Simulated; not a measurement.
# Ni2Cl6, a composed functional: a self-consistent calculation at fixed positions

Program: an electronic-structure code (development build), plane waves with its own PAW datasets. The cell is a known structure type with other elements put in, then strained and with its atoms displaced. It was generated, and needn't be a real material.

## Input

Lengths are in Å, energies in eV and positions fractional. Keys for the starting density, mixing and convergence are left out.

```yaml
crystal:
  lattice:
    - [-0.010613, -3.409795, 5.038914]
    - [2.760405, -2.026098, -5.063845]
    - [3.867292, 2.019206, 5.045074]
  atoms:
    - { symbol: Ni, position: [0.975239, 0.989792, 0.031683] }
    - { symbol: Ni, position: [0.483367, 0.482432, 0.480278] }
    - { symbol: Cl, position: [0.444489, 0.877602, 0.70626] }
    - { symbol: Cl, position: [0.088923, 0.257036, 0.721834] }
    - { symbol: Cl, position: [0.76129, 0.582747, 0.730536] }
    - { symbol: Cl, position: [0.588394, 0.09327, 0.264961] }
    - { symbol: Cl, position: [0.964237, 0.773677, 0.246921] }
    - { symbol: Cl, position: [0.237262, 0.409732, 0.22866] }
kpoints:
  mp_grid: { grid: [4, 4, 3], shift: [0.0, 0.5, 0.5] }
magnetization:
  spin_polarized: false
scf:
  occupations: { method: fermi_dirac }
  lower_state_search: "off"
hamiltonian:
  pseudopotentials: { kind: paw }
  xc: { exchange: rpbe, correlation: lyp }
basis:
  ecutwfc: 420
```

## Result

- Free energy: -18199.8612 eV per cell, -2274.9826 eV per atom (its zero depends on the PAW datasets)
- Energy extrapolated to zero smearing: -18199.6906 eV per cell
- Valence electrons: 78
- k-points at the start of the run: 24
- Spin: not polarised

Electrons near each atom are the smooth valence density's integral over a sphere (radii in Å: Ni 1.38, Cl 1.28). The spheres may overlap, only waves up to 11 Å⁻¹ are summed, and the values aren't ionic charges.

| Atom | Electrons |
|---|---|
| Ni 1 | 17.14 |
| Ni 2 | 17.28 |
| Cl 3 | 6.11 |
| Cl 4 | 6.08 |
| Cl 5 | 6.07 |
| Cl 6 | 6.14 |
| Cl 7 | 6.09 |
| Cl 8 | 6.12 |

Long-wave Fourier components of the smooth valence density, as its integral over the cell times exp(-iG·r), in electrons:

| h k l | d, Å | Re | Im |
|---|---|---|---|
| 0 0 1 | 5.649 | -3.13 | -5.43 |
| 1 -1 1 | 5.050 | -0.92 | -2.77 |
| 1 0 0 | 5.038 | 0.90 | 0.14 |
| 0 1 0 | 5.034 | -0.25 | -0.21 |
| 0 1 -1 | 4.509 | 30.3 | 5.32 |
| 1 -1 0 | 4.475 | 30.0 | 2.88 |
| 1 0 1 | 4.458 | 29.5 | 1.16 |
| 1 0 -1 | 3.312 | 29.3 | 5.04 |
| 1 -1 2 | 3.312 | 29.0 | -2.10 |
| 0 1 1 | 3.290 | 25.1 | -0.38 |
| 1 -2 1 | 3.056 | 15.7 | -1.94 |
| 1 1 0 | 3.046 | 17.0 | 6.41 |
| 2 -1 1 | 3.042 | 16.3 | 4.60 |
| 0 1 -2 | 2.868 | -1.34 | 6.85 |

This state isn't known to be the ground state.
